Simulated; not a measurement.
# Co2, PBE: a self-consistent calculation at fixed positions

Program: an electronic-structure code (development build), plane waves with its own PAW datasets. The cell is a known structure type with other elements put in, at an estimated volume. It was generated, and needn't be a real material.

## Input

Lengths are in Å, energies in eV and positions fractional. Keys for the starting density, mixing and convergence are left out.

```yaml
crystal:
  lattice:
    - [2.39857323, 0.00418381, 0.00979344]
    - [-1.12166621, 2.09906035, -0.00934487]
    - [-0.01336052, 0.09580914, 3.9399907]
  atoms:
    - { symbol: Co, position: [0.327866658, 0.656124851, 0.264538364], spin: 2.0, spin_axis: [0.2751, -0.63712, -0.72] }
    - { symbol: Co, position: [0.710883601, 0.310428725, 0.751611261], spin: 2.0, spin_axis: [0.19325, 0.77025, -0.60775] }
kpoints:
  mp_grid: { grid: [8, 8, 5], shift: [0.5, 0.5, 0.5] }
magnetization:
  noncollinear: true
  spin_orbit: false
scf:
  occupations: { method: fermi_dirac }
hamiltonian:
  pseudopotentials: { kind: paw }
  xc: pbe
basis:
  ecutwfc: 420
```

## Result

The moments were held by a constraint that the input above leaves out: spin_locking {"lock_directions": true}.

- Free energy: -10251.9248 eV per cell, -5125.9624 eV per atom (its zero depends on the PAW datasets)
- Energy extrapolated to zero smearing: -10251.8607 eV per cell
- Valence electrons: 34
- k-points at the start of the run: 160
- Spin: spinor wavefunctions
- Total spin moment of the cell: about (0.5, 0.1, -1.5) μB

Electrons near each atom are the smooth valence density's integral over a sphere (radii in Å: Co 1.39). The spheres may overlap, only waves up to 11 Å⁻¹ are summed, and the values aren't ionic charges. The spin moments are the program's own, under a smooth weight round each atom that overlaps its neighbours', so an atom can show some of a neighbour's spin and they needn't add up to the total.

| Atom | Electrons | Spin moment (x, y, z), μB |
|---|---|---|
| Co 1 | 17.29 | 0.32, -0.74, -0.85 |
| Co 2 | 17.29 | 0.23, 0.90, -0.72 |

Long-wave Fourier components of the smooth valence density, as its integral over the cell times exp(-iG·r), in electrons:

| h k l | d, Å | Re | Im |
|---|---|---|---|
| 0 0 1 | 3.940 | -1.15 | 0.06 |
| 1 0 0 | 2.117 | -7.12 | 0.87 |
| 0 1 0 | 2.100 | -9.20 | -0.97 |
| 1 -1 0 | 2.048 | -12.5 | 2.88 |
| 0 0 2 | 1.970 | -18.6 | 1.90 |
| 1 0 1 | 1.874 | -16.2 | 2.82 |
| 0 1 1 | 1.871 | 16.2 | 0.88 |
| 1 0 -1 | 1.857 | 16.8 | -1.19 |
| 0 1 -1 | 1.837 | -15.0 | -2.36 |
| 1 -1 -1 | 1.825 | -12.5 | 2.22 |
| 1 -1 1 | 1.809 | 13.0 | -3.70 |
| 0 1 2 | 1.453 | 5.32 | 0.02 |
| 1 0 2 | 1.450 | 5.73 | -1.30 |
| 1 0 -2 | 1.435 | 3.78 | -0.08 |
